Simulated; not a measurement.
# N8Si6, PBE: a self-consistent calculation at fixed positions

Program: an electronic-structure code (development build), plane waves with its own PAW datasets. The cell is disordered. It was generated, and needn't be a real material.

## Input

Lengths are in Å, energies in eV and positions fractional. Keys for the starting density, mixing and convergence are left out.

```yaml
crystal:
  lattice:
    - [4.276132, -0.686599, 0.22068]
    - [-0.918236, 6.499608, -1.45254]
    - [-0.695161, 0.380742, 5.284673]
  atoms:
    - { symbol: "N", position: [0.855187, 0.863091, 0.983419] }
    - { symbol: "N", position: [0.535583, 0.62218, 0.079099] }
    - { symbol: "N", position: [0.072984, 0.912626, 0.617796] }
    - { symbol: "N", position: [0.271665, 0.470532, 0.360248] }
    - { symbol: "N", position: [0.461115, 0.232431, 0.652279] }
    - { symbol: "N", position: [0.664671, 0.119822, 0.913783] }
    - { symbol: "N", position: [0.394918, 0.840857, 0.94921] }
    - { symbol: "N", position: [0.413167, 0.51375, 0.719942] }
    - { symbol: Si, position: [0.19546, 0.288892, 0.973634] }
    - { symbol: Si, position: [0.543435, 0.812495, 0.473565] }
    - { symbol: Si, position: [0.927754, 0.553581, 0.864389] }
    - { symbol: Si, position: [0.285772, 0.045649, 0.266153] }
    - { symbol: Si, position: [0.87648, 0.18631, 0.464815] }
    - { symbol: Si, position: [0.804516, 0.53083, 0.393027] }
kpoints:
  mp_grid: { grid: [5, 3, 4], shift: [0.5, 0.0, 0.5] }
magnetization:
  spin_polarized: false
scf:
  occupations: { method: fermi_dirac }
  lower_state_search: "off"
hamiltonian:
  pseudopotentials: { kind: paw }
  xc: pbe
basis:
  ecutwfc: 420
```

## Result

- Free energy: -6859.8524 eV per cell, -489.9895 eV per atom (its zero depends on the PAW datasets)
- Energy extrapolated to zero smearing: -6859.7576 eV per cell
- Valence electrons: 64
- k-points at the start of the run: 30
- Spin: not polarised

Electrons near each atom are the smooth valence density's integral over a sphere (radii in Å: N 1.02, Si 1.40). The spheres may overlap, only waves up to 11 Å⁻¹ are summed, and the values aren't ionic charges.

| Atom | Electrons |
|---|---|
| N 1 | 4.50 |
| N 2 | 4.64 |
| N 3 | 4.46 |
| N 4 | 4.69 |
| N 5 | 4.60 |
| N 6 | 4.44 |
| N 7 | 4.48 |
| N 8 | 4.60 |
| Si 9 | 3.41 |
| Si 10 | 3.26 |
| Si 11 | 3.33 |
| Si 12 | 3.51 |
| Si 13 | 3.39 |
| Si 14 | 3.40 |

Long-wave Fourier components of the smooth valence density, as its integral over the cell times exp(-iG·r), in electrons:

| h k l | d, Å | Re | Im |
|---|---|---|---|
| 0 1 0 | 6.332 | -0.38 | 2.54 |
| 0 0 1 | 5.252 | 3.52 | 6.56 |
| 0 1 -1 | 4.408 | 1.61 | 2.67 |
| 1 0 0 | 4.101 | -8.52 | -2.89 |
| 1 -1 0 | 4.075 | 6.02 | 3.01 |
| 0 1 1 | 3.755 | 4.83 | 8.84 |
| 1 0 -1 | 3.466 | -2.82 | 7.32 |
| 1 -1 -1 | 3.266 | -5.99 | 4.85 |
| 1 -1 1 | 3.175 | 2.75 | 3.60 |
| 0 2 0 | 3.166 | 3.63 | 1.34 |
| 1 0 1 | 3.040 | -3.60 | 3.28 |
| 1 1 0 | 3.035 | 4.33 | 5.41 |
| 1 -2 0 | 3.003 | -3.04 | -10.1 |
| 0 2 -1 | 2.929 | -1.67 | 0.21 |

This state isn't known to be the ground state.
